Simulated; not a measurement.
# Sc2Au2Si2, r2SCAN0: a self-consistent calculation at fixed positions

Program: an electronic-structure code (development build), plane waves with its own PAW datasets. The cell is strained, with displaced atoms. It was generated, and needn't be a real material.

## Input

Lengths are in Å, energies in eV and positions fractional. Keys for the starting density, mixing and convergence are left out.

```yaml
crystal:
  lattice:
    - [4.297123, -0.154069, -0.13561]
    - [-2.281989, 3.719564, 0.155242]
    - [-0.21903, 0.163072, 6.942489]
  atoms:
    - { symbol: Sc, position: [0.992018, 0.002306, 0.50289] }
    - { symbol: Au, position: [0.668183, 0.344274, 0.209315] }
    - { symbol: Au, position: [0.678401, 0.335806, 0.789923] }
    - { symbol: Sc, position: [0.99727, 0.00199, 0.012359] }
    - { symbol: Si, position: [0.322552, 0.654854, 0.296771] }
    - { symbol: Si, position: [0.338971, 0.672968, 0.706244] }
kpoints:
  mp_grid: { grid: [3, 3, 2], shift: [0, 0, 0] }
magnetization:
  spin_polarized: false
scf:
  occupations: { method: fermi_dirac }
hamiltonian:
  pseudopotentials: { kind: paw }
  xc: r2scan0
basis:
  ecutwfc: 500
```

## Result

The hybrid ran on the mesh above. Its free energy and density were then corrected to a 5×5×3 mesh, by adding the change that an r2SCAN run showed between the two meshes.

- Free energy: -31883.1618 eV per cell, -5313.8603 eV per atom (its zero depends on the PAW datasets)
- Valence electrons: 68
- k-points at the start of the run: 10
- Spin: not polarised

Electrons near each atom are the smooth valence density's integral over a sphere (radii in Å: Sc 1.40, Au 1.40, Si 1.40). The spheres may overlap, only waves up to 11 Å⁻¹ are summed, and the values aren't ionic charges.

| Atom | Electrons |
|---|---|
| Sc 1 | 9.46 |
| Au 2 | 18.19 |
| Au 3 | 18.14 |
| Sc 4 | 9.44 |
| Si 5 | 3.52 |
| Si 6 | 3.49 |

Long-wave Fourier components of the smooth valence density, as the integral over the cell of the density times exp(-iG·r), in electrons:

| h k l | d, Å | Re | Im |
|---|---|---|---|
| 0 0 1 | 6.927 | 6.82 | -0.53 |
| 1 -1 0 | 3.808 | -0.88 | -20.3 |
| 0 1 0 | 3.633 | -1.86 | -20.3 |
| 1 0 0 | 3.581 | 0.21 | 21.5 |
| 0 0 2 | 3.463 | -11.6 | -1.41 |
| 1 -1 -1 | 3.451 | -2.17 | -5.00 |
| 0 1 1 | 3.277 | -2.74 | -5.72 |
| 1 -1 1 | 3.234 | -3.46 | -8.02 |
| 1 0 -1 | 3.219 | -2.10 | 5.77 |
| 0 1 -1 | 3.160 | -3.22 | -6.04 |
| 1 0 1 | 3.144 | -2.91 | 5.97 |
| 1 -1 -2 | 2.666 | 21.2 | 16.8 |
| 0 1 2 | 2.564 | 20.6 | 12.9 |
| 1 0 -2 | 2.526 | 18.8 | -13.3 |

This state isn't known to be the ground state.
